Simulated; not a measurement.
# Pr4Bi4, r2SCAN: a self-consistent calculation at fixed positions

Program: an electronic-structure code (development build), plane waves with its own PAW datasets. The cell is strained, with displaced atoms. It was generated, and needn't be a real material.

## Input

Lengths are in Å, energies in eV and positions fractional. Keys for the starting density, mixing and convergence are left out.

```yaml
crystal:
  lattice:
    - [-3.311459, 6.368151, 3.075059]
    - [3.289227, -3.314158, 6.388051]
    - [3.187087, 3.139915, -0.036051]
  atoms:
    - { symbol: Pr, position: [0.994723, 0.000784, 0.019319] }
    - { symbol: Pr, position: [0.998735, 0.49337, 0.505198] }
    - { symbol: Pr, position: [0.489832, 0.731825, 0.768687] }
    - { symbol: Pr, position: [0.498033, 0.246498, 0.243558] }
    - { symbol: Bi, position: [0.250838, 0.391827, 0.920466] }
    - { symbol: Bi, position: [0.258733, 0.872943, 0.348967] }
    - { symbol: Bi, position: [0.759677, 0.13473, 0.621272] }
    - { symbol: Bi, position: [0.756774, 0.627489, 0.120386] }
kpoints:
  mp_grid: { grid: [3, 3, 4], shift: [0.0, 0.5, 0.5] }
magnetization:
  spin_polarized: false
scf:
  occupations: { method: gaussian, width: 0.0266 }
  lower_state_search: standard
hamiltonian:
  pseudopotentials: { kind: paw }
  xc: r2scan
basis:
  ecutwfc: 500
```

## Result

- Free energy: -77441.0076 eV per cell, -9680.1260 eV per atom (its zero depends on the PAW datasets)
- Energy extrapolated to zero smearing: -77441.0016 eV per cell
- Valence electrons: 112
- k-points at the start of the run: 18
- Spin: not polarised

Electrons near each atom are the smooth valence density's integral over a sphere (radii in Å: Pr 1.40, Bi 1.40). The spheres may overlap, only waves up to 11 Å⁻¹ are summed, and the values aren't ionic charges.

| Atom | Electrons |
|---|---|
| Pr 1 | 10.37 |
| Pr 2 | 10.41 |
| Pr 3 | 10.41 |
| Pr 4 | 10.37 |
| Bi 5 | 13.17 |
| Bi 6 | 13.11 |
| Bi 7 | 13.12 |
| Bi 8 | 13.11 |

Long-wave Fourier components of the smooth valence density, as the integral over the cell of the density times exp(-iG·r), in electrons:

| h k l | d, Å | Re | Im |
|---|---|---|---|
| 0 1 0 | 7.742 | -2.56 | 0.19 |
| 1 0 0 | 7.363 | 0.60 | -0.39 |
| 1 -1 0 | 5.988 | -1.38 | 1.96 |
| 1 1 0 | 4.859 | 2.39 | -0.12 |
| 0 0 1 | 4.306 | 4.51 | -4.38 |
| 1 0 1 | 4.255 | -4.40 | -3.09 |
| 0 2 0 | 3.871 | 0.49 | -1.63 |
| 0 1 1 | 3.849 | -1.88 | -0.42 |
| 1 -1 1 | 3.840 | 1.22 | -0.31 |
| 1 -2 0 | 3.761 | -10.2 | -3.40 |
| 0 1 -1 | 3.683 | -10.2 | 3.87 |
| 2 0 0 | 3.682 | -10.1 | 4.86 |
| 2 -1 0 | 3.628 | 1.61 | 2.07 |
| 1 1 1 | 3.626 | -9.36 | 4.20 |

This state isn't known to be the ground state. Spin polarisation was switched off, and a magnetic state may lie much lower.
